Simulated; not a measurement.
# IrCr3N, a composed functional: a self-consistent calculation at fixed positions

Program: an electronic-structure code (development build), plane waves with its own PAW datasets. The cell is a known structure type with other elements put in, at an estimated volume. It was generated, and needn't be a real material.

## Input

Lengths are in Å, energies in eV and positions fractional. Keys for the starting density, mixing and convergence are left out.

```yaml
crystal:
  lattice:
    - [3.891945, 0.0, 0.0]
    - [0.0, 3.891945, 0.0]
    - [0.0, 0.0, 3.891945]
  atoms:
    - { symbol: Ir, position: [0.0, 0.0, 0.0], spin: 1.0 }
    - { symbol: Cr, position: [0.0, 0.5, 0.5], spin: -3.0 }
    - { symbol: Cr, position: [0.5, 0.0, 0.5], spin: 3.0 }
    - { symbol: Cr, position: [0.5, 0.5, 0.0], spin: -3.0 }
    - { symbol: "N", position: [0.5, 0.5, 0.5], spin: 0.0 }
kpoints:
  mp_grid: { grid: [5, 5, 5], shift: [0, 0, 0] }
magnetization:
  spin_polarized: true
scf:
  occupations: { method: fermi_dirac }
hamiltonian:
  pseudopotentials: { kind: paw }
  xc: { preset: r2scan0, exx: 0.182 }
basis:
  ecutwfc: 500
```

## Result

- Free energy: -22476.2401 eV per cell, -4495.2480 eV per atom (its zero depends on the PAW datasets)
- Energy extrapolated to zero smearing: -22476.2183 eV per cell
- Valence electrons: 64
- k-points at the start of the run: 18
- Spin: collinear
- Total spin moment of the cell: about -3.0 μB

Electrons near each atom are the smooth valence density's integral over a sphere (radii in Å: Ir 1.40, Cr 1.40, N 1.02). The spheres may overlap, only waves up to 11 Å⁻¹ are summed, and the values aren't ionic charges. The spin moments are the program's own, from other spheres that don't overlap.

| Atom | Electrons | Spin moment, μB |
|---|---|---|
| Ir 1 | 16.14 | 0.09 |
| Cr 2 | 13.91 | -2.52 |
| Cr 3 | 13.93 | 2.52 |
| Cr 4 | 13.91 | -2.52 |
| N 5 | 5.38 | 0.00 |

Long-wave Fourier components of the smooth valence density, as the integral over the cell of the density times exp(-iG·r), in electrons:

| h k l | d, Å | Re | Im |
|---|---|---|---|
| 0 0 1 | 3.892 | -2.49 | 0.00 |
| 0 1 0 | 3.892 | -2.46 | 0.00 |
| 1 0 0 | 3.892 | -2.49 | 0.00 |
| 0 1 1 | 2.752 | 3.46 | 0.00 |
| 0 1 -1 | 2.752 | 3.46 | 0.00 |
| 1 0 1 | 2.752 | 3.48 | 0.00 |
| 1 0 -1 | 2.752 | 3.48 | 0.00 |
| 1 1 0 | 2.752 | 3.46 | 0.00 |
| 1 -1 0 | 2.752 | 3.46 | 0.00 |
| 1 1 1 | 2.247 | 26.6 | 0.00 |
| 1 1 -1 | 2.247 | 26.6 | 0.00 |
| 1 -1 1 | 2.247 | 26.6 | 0.00 |
| 1 -1 -1 | 2.247 | 26.6 | 0.00 |
| 0 0 2 | 1.946 | 26.8 | 0.00 |

This state isn't known to be the ground state. A hybrid can settle in a wrong state on a partly filled d or f shell, so these values are doubtful.
